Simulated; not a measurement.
# Lu2Rh4, a composed functional +U: a self-consistent calculation at fixed positions

Program: an electronic-structure code (development build), plane waves with its own PAW datasets. The cell matches entry 1537903 of the Crystallography Open Database, at 1.029 times its volume per atom.

## Input

Lengths are in Å, energies in eV and positions fractional. Keys for the starting density, mixing and convergence are left out.

```yaml
crystal:
  lattice:
    - [0.0, 3.74677558, 3.74677558]
    - [3.74677558, 0.0, 3.74677558]
    - [3.74677558, 3.74677558, 0.0]
  atoms:
    - { symbol: Lu, position: [0.0, 0.0, 0.0] }
    - { symbol: Lu, position: [0.25, 0.25, 0.25] }
    - { symbol: Rh, position: [0.625, 0.625, 0.625] }
    - { symbol: Rh, position: [0.125, 0.625, 0.625] }
    - { symbol: Rh, position: [0.625, 0.625, 0.125] }
    - { symbol: Rh, position: [0.625, 0.125, 0.625] }
kpoints:
  mp_grid: { grid: [4, 4, 4], shift: [0.0, 0.0, 0.0] }
magnetization:
  spin_polarized: false
scf:
  occupations: { method: fermi_dirac }
  lower_state_search: "off"
hamiltonian:
  pseudopotentials: { kind: paw }
  xc: { exchange: { rpbe: 0.64, rpw86: 0.36 }, correlation: vwn5 }
  hubbard:
    projectors: all-electron-ortho-atomic
    sites: [{ species: Rh, l: d, u: 3.87, j: 0.92 }]
basis:
  ecutwfc: 420
```

## Result

- Free energy: -55591.8983 eV per cell, -9265.3164 eV per atom (its zero depends on the PAW datasets)
- Energy extrapolated to zero smearing: -55591.8106 eV per cell
- Valence electrons: 118
- k-points at the start of the run: 8
- Spin: not polarised

Electrons near each atom are the smooth valence density's integral over a sphere (radii in Å: Lu 1.40, Rh 1.40). The spheres may overlap, only waves up to 11 Å⁻¹ are summed, and the values aren't ionic charges.

| Atom | Electrons |
|---|---|
| Lu 1 | 22.90 |
| Lu 2 | 22.90 |
| Rh 3 | 16.52 |
| Rh 4 | 16.52 |
| Rh 5 | 16.52 |
| Rh 6 | 16.52 |

Eigenvalues of the Hubbard occupation matrices (for one spin):

- Rh 3 4d: 0.79 0.79 0.85 0.89 0.89
- Rh 4 4d: 0.79 0.79 0.85 0.89 0.89
- Rh 5 4d: 0.79 0.79 0.85 0.89 0.89
- Rh 6 4d: 0.79 0.79 0.85 0.89 0.89

Long-wave Fourier components of the smooth valence density, as the integral over the cell of the density times exp(-iG·r), in electrons:

| h k l | d, Å | Re | Im |
|---|---|---|---|
| 0 1 0 | 4.326 | 1.14 | -1.14 |
| 1 0 0 | 4.326 | 1.14 | -1.14 |
| 0 0 1 | 4.326 | 1.14 | -1.14 |
| 1 1 1 | 4.326 | 1.14 | 1.14 |
| 0 1 -1 | 2.649 | 31.6 | 0.00 |
| 1 0 -1 | 2.649 | 31.6 | 0.00 |
| 1 -1 0 | 2.649 | 31.6 | 0.00 |
| 1 2 1 | 2.649 | 31.6 | 0.00 |
| 2 1 1 | 2.649 | 31.6 | 0.00 |
| 1 1 2 | 2.649 | 31.6 | 0.00 |
| 1 -1 1 | 2.259 | 25.4 | -25.4 |
| 1 -1 -1 | 2.259 | 25.4 | 25.4 |
| 0 2 1 | 2.259 | 25.4 | 25.4 |
| 2 0 1 | 2.259 | 25.4 | 25.4 |

This state isn't known to be the ground state.
